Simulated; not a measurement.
# RbF2Cr, r2SCAN with spin-orbit coupling: a self-consistent calculation at fixed positions

Program: an electronic-structure code (development build), plane waves with its own PAW datasets. The cell is a known structure type with other elements put in, at an estimated volume. It was generated, and needn't be a real material.

## Input

Lengths are in Å, energies in eV and positions fractional. Keys for the starting density, mixing and convergence are left out.

```yaml
crystal:
  lattice:
    - [1.707805, 2.957998, 0.0]
    - [-1.707805, 2.957998, 0.0]
    - [0.0, -1.971998, 6.423879]
  atoms:
    - { symbol: Rb, position: [0.0, 0.0, 0.0] }
    - { symbol: F, position: [0.223, 0.223, 0.669] }
    - { symbol: F, position: [0.777, 0.777, 0.331] }
    - { symbol: Cr, position: [0.5, 0.5, 0.5] }
kpoints:
  mp_grid: { grid: [6, 6, 3], shift: [0.0, 0.0, 0.0] }
magnetization:
  noncollinear: true
  spin_orbit: true
scf:
  occupations: { method: methfessel_paxton, width: 0.0245 }
hamiltonian:
  pseudopotentials: { kind: paw_fr }
  xc: r2scan
basis:
  ecutwfc: 500
```

## Result

- Free energy: -8273.9389 eV per cell, -2068.4847 eV per atom (its zero depends on the PAW datasets)
- Energy extrapolated to zero smearing: -8273.9386 eV per cell
- Valence electrons: 37
- k-points at the start of the run: 34
- Spin: spinor wavefunctions, with every site's spin moment under 0.01 μB

Electrons near each atom are the smooth valence density's integral over a sphere (radii in Å: Rb 1.40, F 0.96, Cr 1.40). The spheres may overlap, only waves up to 11 Å⁻¹ are summed, and the values aren't ionic charges.

| Atom | Electrons |
|---|---|
| Rb 1 | 7.51 |
| F 2 | 6.72 |
| F 3 | 6.72 |
| Cr 4 | 13.00 |

Long-wave Fourier components of the smooth valence density, as its integral over the cell times exp(-iG·r), in electrons:

| h k l | d, Å | Re | Im |
|---|---|---|---|
| 0 0 1 | 6.424 | -11.9 | 0.00 |
| 0 0 2 | 3.212 | 8.10 | 0.00 |
| 1 0 0 | 2.924 | -3.53 | 0.00 |
| 0 1 0 | 2.924 | -3.53 | 0.00 |
| 1 1 -1 | 2.924 | -3.53 | 0.00 |
| 1 0 -1 | 2.828 | 2.97 | 0.00 |
| 0 1 -1 | 2.828 | 2.97 | 0.00 |
| 1 1 0 | 2.828 | 2.97 | 0.00 |
| 1 0 1 | 2.521 | 19.2 | 0.00 |
| 0 1 1 | 2.521 | 19.2 | 0.00 |
| 1 1 -2 | 2.521 | 19.2 | 0.00 |
| 1 0 -2 | 2.347 | 1.87 | 0.00 |
| 0 1 -2 | 2.347 | 1.87 | 0.00 |
| 1 1 1 | 2.347 | 1.87 | 0.00 |

A later search on this cell and these settings reached a state 666 meV per atom lower, so the state above isn't the ground state.
